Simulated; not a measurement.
# S4Sb4I4, r2SCAN: a self-consistent calculation at fixed positions

Program: an electronic-structure code (development build), plane waves with its own PAW datasets. The cell matches entry 1535787 of the Crystallography Open Database, at 0.982 times its volume per atom.

## Input

Lengths are in Å, energies in eV and positions fractional. Keys for the starting density, mixing and convergence are left out.

```yaml
crystal:
  lattice:
    - [8.438368, 0.0, 0.0]
    - [0.0, 10.038577, 0.0]
    - [0.0, 0.0, 4.134701]
  atoms:
    - { symbol: S, position: [0.835, 0.06, 0.25] }
    - { symbol: S, position: [0.165, 0.94, 0.75] }
    - { symbol: S, position: [0.335, 0.44, 0.25] }
    - { symbol: S, position: [0.665, 0.56, 0.75] }
    - { symbol: Sb, position: [0.118, 0.13, 0.25] }
    - { symbol: Sb, position: [0.882, 0.87, 0.75] }
    - { symbol: Sb, position: [0.618, 0.37, 0.25] }
    - { symbol: Sb, position: [0.382, 0.63, 0.75] }
    - { symbol: I, position: [0.515, 0.825, 0.25] }
    - { symbol: I, position: [0.485, 0.175, 0.75] }
    - { symbol: I, position: [0.015, 0.675, 0.25] }
    - { symbol: I, position: [0.985, 0.325, 0.75] }
kpoints:
  mp_grid: { grid: [2, 2, 4], shift: [0.0, 0.5, 0.5] }
magnetization:
  spin_polarized: false
scf:
  occupations: { method: fermi_dirac, width: 0.0277 }
  lower_state_search: "off"
hamiltonian:
  pseudopotentials: { kind: paw }
  xc: r2scan
basis:
  ecutwfc: 500
```

## Result

- Free energy: -59735.5634 eV per cell, -4977.9636 eV per atom (its zero depends on the PAW datasets)
- Energy extrapolated to zero smearing: -59735.5634 eV per cell
- Valence electrons: 152
- k-points at the start of the run: 4
- Spin: not polarised

Electrons near each atom are the smooth valence density's integral over a sphere (radii in Å: S 1.32, Sb 1.40, I 1.40). The spheres may overlap, only waves up to 11 Å⁻¹ are summed, and the values aren't ionic charges.

| Atom | Electrons |
|---|---|
| S 1 | 5.24 |
| S 2 | 5.24 |
| S 3 | 5.24 |
| S 4 | 5.24 |
| Sb 5 | 12.84 |
| Sb 6 | 12.84 |
| Sb 7 | 12.84 |
| Sb 8 | 12.84 |
| I 9 | 15.09 |
| I 10 | 15.09 |
| I 11 | 15.09 |
| I 12 | 15.09 |

Long-wave Fourier components of the smooth valence density, as its integral over the cell times exp(-iG·r), in electrons:

| h k l | d, Å | Re | Im |
|---|---|---|---|
| 1 1 0 | 6.459 | 8.60 | 0.00 |
| 1 -1 0 | 6.459 | 8.60 | 0.00 |
| 0 2 0 | 5.019 | -22.5 | 0.00 |
| 1 2 0 | 4.314 | -24.2 | 0.00 |
| 1 -2 0 | 4.314 | 24.2 | 0.00 |
| 2 0 0 | 4.219 | 46.2 | 0.00 |
| 2 1 0 | 3.890 | -17.5 | 0.00 |
| 2 -1 0 | 3.890 | 17.5 | 0.00 |
| 0 1 1 | 3.823 | 7.54 | 0.00 |
| 0 1 -1 | 3.823 | -7.54 | 0.00 |
| 1 1 1 | 3.482 | -5.81 | 0.00 |
| 1 1 -1 | 3.482 | 5.81 | 0.00 |
| 1 -1 1 | 3.482 | -5.81 | 0.00 |
| 1 -1 -1 | 3.482 | 5.81 | 0.00 |

This state isn't known to be the ground state.
